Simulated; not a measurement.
# PdIn3Au2La3, r2SCAN: a self-consistent calculation at fixed positions

Program: an electronic-structure code (development build), plane waves with its own PAW datasets. The cell is a crystal's, with a point defect. It was generated, and needn't be a real material.

## Input

Lengths are in Å, energies in eV and positions fractional. Keys for the starting density, mixing and convergence are left out.

```yaml
crystal:
  lattice:
    - [7.942942, 0.074194, -0.05958]
    - [-3.907217, 6.836112, -0.1662]
    - [-0.033272, -0.126379, 4.272772]
  atoms:
    - { symbol: Pd, position: [0.009733, 0.01476, 0.535862] }
    - { symbol: In, position: [0.255458, 0.000423, 0.98124] }
    - { symbol: In, position: [0.727105, 0.765958, 0.982366] }
    - { symbol: In, position: [0.992739, 0.227156, 0.017808] }
    - { symbol: Au, position: [0.346725, 0.669573, 0.959048] }
    - { symbol: Au, position: [0.681823, 0.339756, 0.006444] }
    - { symbol: La, position: [0.601433, 0.979944, 0.508866] }
    - { symbol: La, position: [0.408474, 0.409493, 0.503565] }
    - { symbol: La, position: [0.001407, 0.570586, 0.516749] }
kpoints:
  mp_grid: { grid: [3, 3, 4], shift: [0.5, 0.5, 0.0] }
magnetization:
  spin_polarized: false
scf:
  occupations: { method: fermi_dirac, width: 0.0701 }
  lower_state_search: "off"
hamiltonian:
  pseudopotentials: { kind: paw }
  xc: r2scan
basis:
  ecutwfc: 500
```

## Result

- Free energy: -68949.3312 eV per cell, -7661.0368 eV per atom (its zero depends on the PAW datasets)
- Energy extrapolated to zero smearing: -68949.2845 eV per cell
- Valence electrons: 128
- k-points at the start of the run: 19
- Spin: not polarised

Electrons near each atom are the smooth valence density's integral over a sphere (radii in Å: Pd 1.40, In 1.40, Au 1.40, La 1.40). The spheres may overlap, only waves up to 11 Å⁻¹ are summed, and the values aren't ionic charges.

| Atom | Electrons |
|---|---|
| Pd 1 | 17.32 |
| In 2 | 11.46 |
| In 3 | 11.55 |
| In 4 | 11.54 |
| Au 5 | 17.99 |
| Au 6 | 17.89 |
| La 7 | 8.21 |
| La 8 | 8.17 |
| La 9 | 8.15 |

Long-wave Fourier components of the smooth valence density, as its integral over the cell times exp(-iG·r), in electrons:

| h k l | d, Å | Re | Im |
|---|---|---|---|
| 1 0 0 | 6.928 | 3.32 | 1.31 |
| 0 1 0 | 6.864 | 6.63 | -0.85 |
| 1 -1 0 | 6.821 | 5.92 | 6.71 |
| 0 0 1 | 4.267 | 25.1 | 8.74 |
| 1 1 0 | 3.996 | 26.4 | -13.7 |
| 2 -1 0 | 3.971 | 20.7 | 2.51 |
| 1 -2 0 | 3.934 | 31.3 | -2.90 |
| 0 1 -1 | 3.722 | -6.44 | -1.14 |
| 1 0 -1 | 3.703 | -19.3 | 2.24 |
| 1 -1 1 | 3.644 | -15.9 | 2.57 |
| 1 -1 -1 | 3.591 | -12.1 | -1.39 |
| 1 0 1 | 3.567 | -12.0 | 2.75 |
| 0 1 1 | 3.533 | -17.1 | 3.37 |
| 2 0 0 | 3.464 | -0.23 | -0.55 |

This state isn't known to be the ground state.
